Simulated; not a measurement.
# Ho2S4Na2, PBE: a self-consistent calculation at fixed positions

Program: an electronic-structure code (development build), plane waves with its own PAW datasets. The cell matches entry 4030529 of the Crystallography Open Database, at 0.999 times its volume per atom.

## Input

Lengths are in Å, energies in eV and positions fractional. Keys for the starting density, mixing and convergence are left out.

```yaml
crystal:
  lattice:
    - [0.0, 2.2822472, 13.21991599]
    - [-1.97647877, -1.1411136, 13.21991599]
    - [1.97647877, -1.1411136, 13.21991599]
  atoms:
    - { symbol: Ho, position: [0.0, 0.0, 0.0], spin: 4.0 }
    - { symbol: Ho, position: [0.5, 0.5, 0.5], spin: -4.0 }
    - { symbol: S, position: [0.128745, 0.128745, 0.128745] }
    - { symbol: S, position: [0.628745, 0.628745, 0.628745] }
    - { symbol: S, position: [0.371255, 0.371255, 0.371255] }
    - { symbol: S, position: [0.871255, 0.871255, 0.871255] }
    - { symbol: Na, position: [0.25, 0.25, 0.25] }
    - { symbol: Na, position: [0.75, 0.75, 0.75] }
kpoints:
  mp_grid: { grid: [5, 5, 5], shift: [0.5, 0.5, 0.5] }
magnetization:
  spin_polarized: true
scf:
  occupations: { method: fermi_dirac, width: 0.0489 }
hamiltonian:
  pseudopotentials: { kind: paw }
  xc: pbe
basis:
  ecutwfc: 420
```

## Result

- Free energy: -29233.8576 eV per cell, -3654.2322 eV per atom (its zero depends on the PAW datasets)
- Energy extrapolated to zero smearing: -29233.8573 eV per cell
- Valence electrons: 84
- k-points at the start of the run: 19
- Spin: collinear
- Total spin moment of the cell: about 0.0 μB

Electrons near each atom are the smooth valence density's integral over a sphere (radii in Å: Ho 1.40, S 1.32, Na 1.40). The spheres may overlap, only waves up to 11 Å⁻¹ are summed, and the values aren't ionic charges. The spin moments are the program's own, from other spheres that don't overlap.

| Atom | Electrons | Spin moment, μB |
|---|---|---|
| Ho 1 | 18.82 | 3.81 |
| Ho 2 | 18.82 | -3.81 |
| S 3 | 5.41 | -0.05 |
| S 4 | 5.41 | 0.05 |
| S 5 | 5.41 | 0.05 |
| S 6 | 5.41 | -0.05 |
| Na 7 | 8.26 | 0.00 |
| Na 8 | 8.26 | 0.00 |

Long-wave Fourier components of the smooth valence density, as its integral over the cell times exp(-iG·r), in electrons:

| h k l | d, Å | Re | Im |
|---|---|---|---|
| 2 2 2 | 6.610 | 23.8 | 0.00 |
| 1 0 1 | 3.373 | 14.4 | 0.00 |
| 1 1 0 | 3.373 | 14.4 | 0.00 |
| 0 1 1 | 3.373 | 14.4 | 0.00 |
| 4 4 4 | 3.305 | 30.4 | 0.00 |
| 1 1 2 | 3.236 | 29.8 | 0.00 |
| 1 2 1 | 3.236 | 29.8 | 0.00 |
| 2 1 1 | 3.236 | 29.8 | 0.00 |
| 3 2 3 | 2.817 | 48.1 | 0.00 |
| 3 3 2 | 2.817 | 48.1 | 0.00 |
| 2 3 3 | 2.817 | 48.1 | 0.00 |
| 3 3 4 | 2.591 | 9.71 | 0.00 |
| 3 4 3 | 2.591 | 9.71 | 0.00 |
| 4 3 3 | 2.591 | 9.71 | 0.00 |

This state isn't known to be the ground state. An open f shell has many self-consistent states, and a run often ends in a higher one.
